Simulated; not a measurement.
# Ba2Ti2O6, r2SCAN +U: a self-consistent calculation at fixed positions

Program: an electronic-structure code (development build), plane waves with its own PAW datasets. The cell matches entry 1507757 of the Crystallography Open Database, at 0.966 times its volume per atom.

## Input

Lengths are in Å, energies in eV and positions fractional. Keys for the starting density, mixing and convergence are left out.

```yaml
crystal:
  lattice:
    - [3.96082096, 0.0, 0.0]
    - [0.0, 7.92164193, 0.0]
    - [0.0, 0.0, 3.96082096]
  atoms:
    - { symbol: Ba, position: [0.5, 0.25, 0.5] }
    - { symbol: Ba, position: [0.5, 0.75, 0.5] }
    - { symbol: Ti, position: [0.0, 0.0, 0.0] }
    - { symbol: Ti, position: [0.0, 0.5, 0.0] }
    - { symbol: O, position: [0.5, 0.0, 0.0] }
    - { symbol: O, position: [0.5, 0.5, 0.0] }
    - { symbol: O, position: [0.0, 0.25, 0.0] }
    - { symbol: O, position: [0.0, 0.75, 0.0] }
    - { symbol: O, position: [0.0, 0.0, 0.5] }
    - { symbol: O, position: [0.0, 0.5, 0.5] }
kpoints:
  mp_grid: { grid: [5, 3, 5], shift: [0.5, 0.0, 0.5] }
magnetization:
  spin_polarized: false
scf:
  occupations: { method: fermi_dirac, width: 0.089 }
hamiltonian:
  pseudopotentials: { kind: paw }
  xc: r2scan
  hubbard:
    projectors: all-electron-ortho-atomic
    sites: [{ species: Ti, l: d, u_eff: 1.69 }]
basis:
  ecutwfc: 500
```

## Result

- Free energy: -20364.6315 eV per cell, -2036.4631 eV per atom (its zero depends on the PAW datasets)
- Energy extrapolated to zero smearing: -20364.6315 eV per cell
- Valence electrons: 80
- k-points at the start of the run: 12
- Spin: not polarised

Electrons near each atom are the smooth valence density's integral over a sphere (radii in Å: Ba 1.40, Ti 1.40, O 0.95). The spheres may overlap, only waves up to 11 Å⁻¹ are summed, and the values aren't ionic charges.

| Atom | Electrons |
|---|---|
| Ba 1 | 7.46 |
| Ba 2 | 7.46 |
| Ti 3 | 11.75 |
| Ti 4 | 11.75 |
| O 5 | 5.77 |
| O 6 | 5.77 |
| O 7 | 5.78 |
| O 8 | 5.78 |
| O 9 | 5.77 |
| O 10 | 5.77 |

Eigenvalues of the Hubbard occupation matrices (for one spin):

- Ti 3 3d: 0.18 0.18 0.18 0.29 0.29
- Ti 4 3d: 0.18 0.18 0.18 0.29 0.29

Long-wave Fourier components of the smooth valence density, as its integral over the cell times exp(-iG·r), in electrons:

| h k l | d, Å | Re | Im |
|---|---|---|---|
| 0 2 0 | 3.961 | 17.0 | 0.00 |
| 0 0 1 | 3.961 | 17.0 | 0.00 |
| 1 0 0 | 3.961 | 17.0 | 0.00 |
| 0 2 1 | 2.801 | 10.7 | 0.00 |
| 0 2 -1 | 2.801 | 10.7 | 0.00 |
| 1 2 0 | 2.801 | 10.7 | 0.00 |
| 1 -2 0 | 2.801 | 10.7 | 0.00 |
| 1 0 1 | 2.801 | 10.7 | 0.00 |
| 1 0 -1 | 2.801 | 10.7 | 0.00 |
| 1 2 1 | 2.287 | -14.1 | 0.00 |
| 1 2 -1 | 2.287 | -14.1 | 0.00 |
| 1 -2 1 | 2.287 | -14.1 | 0.00 |
| 1 -2 -1 | 2.287 | -14.1 | 0.00 |
| 0 4 0 | 1.980 | 29.2 | 0.00 |

This state isn't known to be the ground state.
